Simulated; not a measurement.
# TiCs2Cl6, a composed functional +U: a self-consistent calculation at fixed positions

Program: an electronic-structure code (development build), plane waves with its own PAW datasets. The cell is strained, with displaced atoms. It was generated, and needn't be a real material.

## Input

Lengths are in Å, energies in eV and positions fractional. Keys for the starting density, mixing and convergence are left out.

```yaml
crystal:
  lattice:
    - [0.032112, 4.940116, 4.965309]
    - [4.991839, -0.033758, 5.031179]
    - [5.047018, 5.061165, -0.088937]
  atoms:
    - { symbol: Ti, position: [0.984126, 0.019578, 0.989155] }
    - { symbol: Cs, position: [0.256266, 0.241281, 0.238561] }
    - { symbol: Cs, position: [0.748674, 0.775381, 0.758668] }
    - { symbol: Cl, position: [0.7611, 0.222856, 0.247628] }
    - { symbol: Cl, position: [0.22867, 0.768463, 0.220145] }
    - { symbol: Cl, position: [0.225881, 0.778965, 0.756597] }
    - { symbol: Cl, position: [0.753659, 0.22633, 0.790118] }
    - { symbol: Cl, position: [0.216541, 0.214522, 0.785021] }
    - { symbol: Cl, position: [0.768928, 0.772669, 0.231863] }
kpoints:
  mp_grid: { grid: [3, 3, 3], shift: [0.0, 0.0, 0.0] }
magnetization:
  spin_polarized: false
scf:
  occupations: { method: gaussian, width: 0.1533 }
  lower_state_search: "off"
hamiltonian:
  pseudopotentials: { kind: paw }
  xc:
    exchange: { pbe: { weight: 1.0, kappa: 0.659, mu: 0.2274 } }
    correlation: { pbe: { weight: 1.0, beta: 0.0634 } }
  hubbard:
    projectors: all-electron-ortho-atomic
    sites: [{ species: Ti, l: d, u_eff: 5.58 }]
basis:
  ecutwfc: 420
```

## Result

- Free energy: -20342.6779 eV per cell, -2260.2975 eV per atom (its zero depends on the PAW datasets)
- Energy extrapolated to zero smearing: -20342.6779 eV per cell
- Valence electrons: 72
- k-points at the start of the run: 14
- Spin: not polarised

Electrons near each atom are the smooth valence density's integral over a sphere (radii in Å: Ti 1.40, Cs 1.40, Cl 1.28). The spheres may overlap, only waves up to 11 Å⁻¹ are summed, and the values aren't ionic charges.

| Atom | Electrons |
|---|---|
| Ti 1 | 11.33 |
| Cs 2 | 6.69 |
| Cs 3 | 6.70 |
| Cl 4 | 6.27 |
| Cl 5 | 6.26 |
| Cl 6 | 6.26 |
| Cl 7 | 6.34 |
| Cl 8 | 6.34 |
| Cl 9 | 6.27 |

Eigenvalues of the Hubbard occupation matrices (for one spin):

- Ti 1 3d: 0.13 0.14 0.15 0.37 0.39

Long-wave Fourier components of the smooth valence density, as the integral over the cell of the density times exp(-iG·r), in electrons:

| h k l | d, Å | Re | Im |
|---|---|---|---|
| 0 0 1 | 5.900 | 15.7 | 0.36 |
| 0 1 0 | 5.814 | 17.0 | -1.03 |
| 1 1 1 | 5.763 | 13.2 | 0.72 |
| 1 0 0 | 5.713 | 13.7 | 1.14 |
| 1 1 0 | 5.041 | 9.61 | 0.85 |
| 1 0 1 | 5.015 | 9.22 | 1.66 |
| 0 1 1 | 5.003 | 9.19 | -0.12 |
| 0 1 -1 | 3.611 | 8.32 | -3.16 |
| 1 1 2 | 3.573 | 7.80 | 0.21 |
| 1 0 -1 | 3.558 | 7.76 | -0.48 |
| 1 2 1 | 3.543 | 7.85 | -1.74 |
| 1 -1 0 | 3.512 | 7.50 | 1.40 |
| 2 1 1 | 3.502 | 7.83 | -0.32 |
| 1 1 -1 | 3.071 | 5.40 | -1.01 |

This state isn't known to be the ground state.
